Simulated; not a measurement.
# Ru2MnGe2, LDA: a self-consistent calculation at fixed positions

Program: an electronic-structure code (development build), plane waves with its own PAW datasets. The cell is a known structure type with other elements put in, then strained and with its atoms displaced. It was generated, and needn't be a real material.

## Input

Lengths are in Å, energies in eV and positions fractional. Keys for the starting density, mixing and convergence are left out.

```yaml
crystal:
  lattice:
    - [-0.025558, 3.875135, 0.032188]
    - [3.917461, -0.025558, -0.019728]
    - [1.969141, 1.886952, -4.560984]
  atoms:
    - { symbol: Ru, position: [0.789725, 0.264306, 0.485415] }
    - { symbol: Ru, position: [0.266085, 0.730493, 0.523856] }
    - { symbol: Mn, position: [0.003675, 0.015407, 0.006848] }
    - { symbol: Ge, position: [0.369451, 0.379149, 0.227685] }
    - { symbol: Ge, position: [0.633922, 0.611339, 0.742541] }
kpoints:
  mp_grid: { grid: [5, 5, 4], shift: [0.5, 0.0, 0.5] }
magnetization:
  spin_polarized: false
scf:
  occupations: { method: fermi_dirac }
  lower_state_search: "off"
hamiltonian:
  pseudopotentials: { kind: paw }
  xc: lda
basis:
  ecutwfc: 420
```

## Result

- Free energy: -23785.1938 eV per cell, -4757.0388 eV per atom (its zero depends on the PAW datasets)
- Energy extrapolated to zero smearing: -23785.0531 eV per cell
- Valence electrons: 75
- k-points at the start of the run: 50
- Spin: not polarised

Electrons near each atom are the smooth valence density's integral over a sphere (radii in Å: Ru 1.40, Mn 1.40, Ge 1.40). The spheres may overlap, only waves up to 11 Å⁻¹ are summed, and the values aren't ionic charges.

| Atom | Electrons |
|---|---|
| Ru 1 | 15.87 |
| Ru 2 | 15.87 |
| Mn 3 | 14.12 |
| Ge 4 | 14.15 |
| Ge 5 | 14.55 |

Long-wave Fourier components of the smooth valence density, as its integral over the cell times exp(-iG·r), in electrons:

| h k l | d, Å | Re | Im |
|---|---|---|---|
| 0 0 1 | 4.567 | -11.7 | 0.31 |
| 0 1 1 | 3.613 | -3.79 | -3.44 |
| 1 0 0 | 3.588 | -1.22 | -0.40 |
| 0 1 0 | 3.587 | -6.85 | -1.62 |
| 1 0 1 | 3.546 | -3.82 | -2.31 |
| 1 -1 0 | 2.773 | 10.6 | 3.45 |
| 1 1 1 | 2.737 | 10.5 | 3.83 |
| 0 1 2 | 2.415 | 22.1 | 0.77 |
| 1 0 -1 | 2.413 | 17.8 | -0.59 |
| 0 1 -1 | 2.392 | 22.8 | -0.99 |
| 1 -1 -1 | 2.390 | 22.6 | -1.30 |
| 1 0 2 | 2.375 | 16.2 | 1.41 |
| 1 1 0 | 2.352 | 23.1 | -3.38 |
| 1 -1 1 | 2.350 | 25.3 | -2.80 |

This state isn't known to be the ground state.
